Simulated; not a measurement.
# Bi2TmRh2, a composed functional: a self-consistent calculation at fixed positions

Program: an electronic-structure code (development build), plane waves with its own PAW datasets. The cell is a known structure type with other elements put in, then strained and with its atoms displaced. It was generated, and needn't be a real material.

## Input

Lengths are in Å, energies in eV and positions fractional. Keys for the starting density, mixing and convergence are left out.

```yaml
crystal:
  lattice:
    - [-0.004224, 4.652573, -0.110632]
    - [4.456994, -0.004224, -0.06859]
    - [2.307801, 2.455494, -5.523536]
  atoms:
    - { symbol: Bi, position: [0.383027, 0.355582, 0.270576] }
    - { symbol: Bi, position: [0.553292, 0.564469, 0.805796] }
    - { symbol: Tm, position: [0.955802, 0.015828, 0.98706] }
    - { symbol: Rh, position: [0.713403, 0.258577, 0.549689] }
    - { symbol: Rh, position: [0.234698, 0.741801, 0.503027] }
kpoints:
  mp_grid: { grid: [4, 5, 4], shift: [0.5, 0.0, 0.0] }
magnetization:
  spin_polarized: false
scf:
  occupations: { method: gaussian, width: 0.2727 }
  lower_state_search: "off"
hamiltonian:
  pseudopotentials: { kind: paw }
  xc: { exchange: { rpw86: 0.39, rpbe: 0.61 }, correlation: pbe }
basis:
  ecutwfc: 420
```

## Result

- Free energy: -50672.6904 eV per cell, -10134.5381 eV per atom (its zero depends on the PAW datasets)
- Energy extrapolated to zero smearing: -50672.4412 eV per cell
- Valence electrons: 87
- k-points at the start of the run: 40
- Spin: not polarised

Electrons near each atom are the smooth valence density's integral over a sphere (radii in Å: Bi 1.40, Tm 1.40, Rh 1.40). The spheres may overlap, only waves up to 11 Å⁻¹ are summed, and the values aren't ionic charges.

| Atom | Electrons |
|---|---|
| Bi 1 | 13.21 |
| Bi 2 | 13.23 |
| Tm 3 | 20.81 |
| Rh 4 | 16.33 |
| Rh 5 | 16.30 |

Long-wave Fourier components of the smooth valence density, as its integral over the cell times exp(-iG·r), in electrons:

| h k l | d, Å | Re | Im |
|---|---|---|---|
| 0 0 1 | 5.427 | -6.22 | 5.80 |
| 1 0 1 | 4.349 | 2.39 | 7.09 |
| 1 0 0 | 4.201 | -1.77 | 1.19 |
| 0 1 1 | 4.167 | 9.12 | -1.39 |
| 0 1 0 | 4.078 | 0.96 | -5.85 |
| 1 -1 0 | 3.221 | 9.72 | 1.48 |
| 1 1 1 | 3.212 | 9.21 | 7.74 |
| 1 0 2 | 2.924 | 29.5 | 2.79 |
| 0 1 2 | 2.852 | 17.9 | 1.13 |
| 1 1 2 | 2.833 | 31.5 | 1.82 |
| 1 0 -1 | 2.791 | 24.3 | 6.86 |
| 1 -1 1 | 2.784 | 33.5 | 6.73 |
| 0 1 -1 | 2.768 | 19.4 | 0.46 |
| 1 -1 -1 | 2.757 | 35.8 | 11.3 |

This state isn't known to be the ground state.
